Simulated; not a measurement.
# O2Ni2Si4NaF, r2SCAN +U: a self-consistent calculation at fixed positions

Program: an electronic-structure code (development build), plane waves with its own PAW datasets. The cell is a stack of two films. It was generated, and needn't be a real material.

## Input

Lengths are in Å, energies in eV and positions fractional. Keys for the starting density, mixing and convergence are left out.

```yaml
crystal:
  lattice:
    - [4.068901, 0.019069, -0.040895]
    - [0.015936, 3.420983, 0.039534]
    - [-0.095791, 0.110811, 9.764853]
  atoms:
    - { symbol: O, position: [0.261487, 0.3632, 0.049639] }
    - { symbol: O, position: [0.745741, 0.354663, 0.342819] }
    - { symbol: Ni, position: [0.254698, 0.865076, 0.445418], spin: 2.0 }
    - { symbol: Ni, position: [0.745176, 0.35286, 0.65484], spin: 2.0 }
    - { symbol: Si, position: [0.260757, 0.822158, 0.256945] }
    - { symbol: Si, position: [0.760533, 0.84307, 0.151524] }
    - { symbol: Si, position: [0.289057, 0.340851, 0.552631] }
    - { symbol: Si, position: [0.75504, 0.829317, 0.556352] }
    - { symbol: Na, position: [0.772784, 0.695279, 0.854084] }
    - { symbol: F, position: [0.272323, 0.715544, 0.840141] }
kpoints:
  mp_grid: { grid: [5, 5, 2], shift: [0.0, 0.0, 0.5] }
magnetization:
  spin_polarized: true
scf:
  occupations: { method: fermi_dirac }
hamiltonian:
  pseudopotentials: { kind: paw }
  xc: r2scan
  hubbard:
    projectors: all-electron-ortho-atomic
    sites: [{ species: Ni, l: d, u_eff: 4.01 }]
basis:
  ecutwfc: 500
```

## Result

- Free energy: -17667.0627 eV per cell, -1766.7063 eV per atom (its zero depends on the PAW datasets)
- Energy extrapolated to zero smearing: -17667.0054 eV per cell
- Valence electrons: 80
- k-points at the start of the run: 25
- Spin: collinear
- Total spin moment of the cell: about 0.3 μB

Electrons near each atom are the smooth valence density's integral over a sphere (radii in Å: O 0.95, Ni 1.38, Si 1.40, Na 1.40, F 0.96). The spheres may overlap, only waves up to 11 Å⁻¹ are summed, and the values aren't ionic charges. The spin moments are the program's own, from other spheres that don't overlap.

| Atom | Electrons | Spin moment, μB |
|---|---|---|
| O 1 | 5.31 | 0.39 |
| O 2 | 5.41 | -0.05 |
| Ni 3 | 18.94 | -0.01 |
| Ni 4 | 18.59 | -0.01 |
| Si 5 | 4.06 | -0.01 |
| Si 6 | 3.01 | 0.00 |
| Si 7 | 4.42 | 0.00 |
| Si 8 | 4.56 | 0.00 |
| Na 9 | 8.68 | 0.00 |
| F 10 | 6.69 | 0.04 |

Long-wave Fourier components of the smooth valence density, as its integral over the cell times exp(-iG·r), in electrons:

| h k l | d, Å | Re | Im |
|---|---|---|---|
| 0 0 1 | 9.761 | -19.7 | 10.6 |
| 0 0 2 | 4.881 | 4.70 | 5.36 |
| 1 0 0 | 4.068 | -1.73 | 0.89 |
| 1 0 -1 | 3.782 | 16.7 | 0.14 |
| 1 0 1 | 3.729 | -14.6 | 0.02 |
| 0 1 0 | 3.420 | -7.49 | 6.84 |
| 0 0 3 | 3.254 | -0.49 | -6.91 |
| 0 1 1 | 3.251 | -6.20 | -8.44 |
| 0 1 -1 | 3.205 | -7.60 | 13.4 |
| 1 0 -2 | 3.156 | -15.5 | -20.7 |
| 1 0 2 | 3.095 | 14.5 | -19.5 |
| 0 1 2 | 2.832 | -16.2 | 14.0 |
| 0 1 -2 | 2.771 | 33.6 | -3.37 |
| 1 1 0 | 2.631 | 18.2 | -15.8 |

This state isn't known to be the ground state.
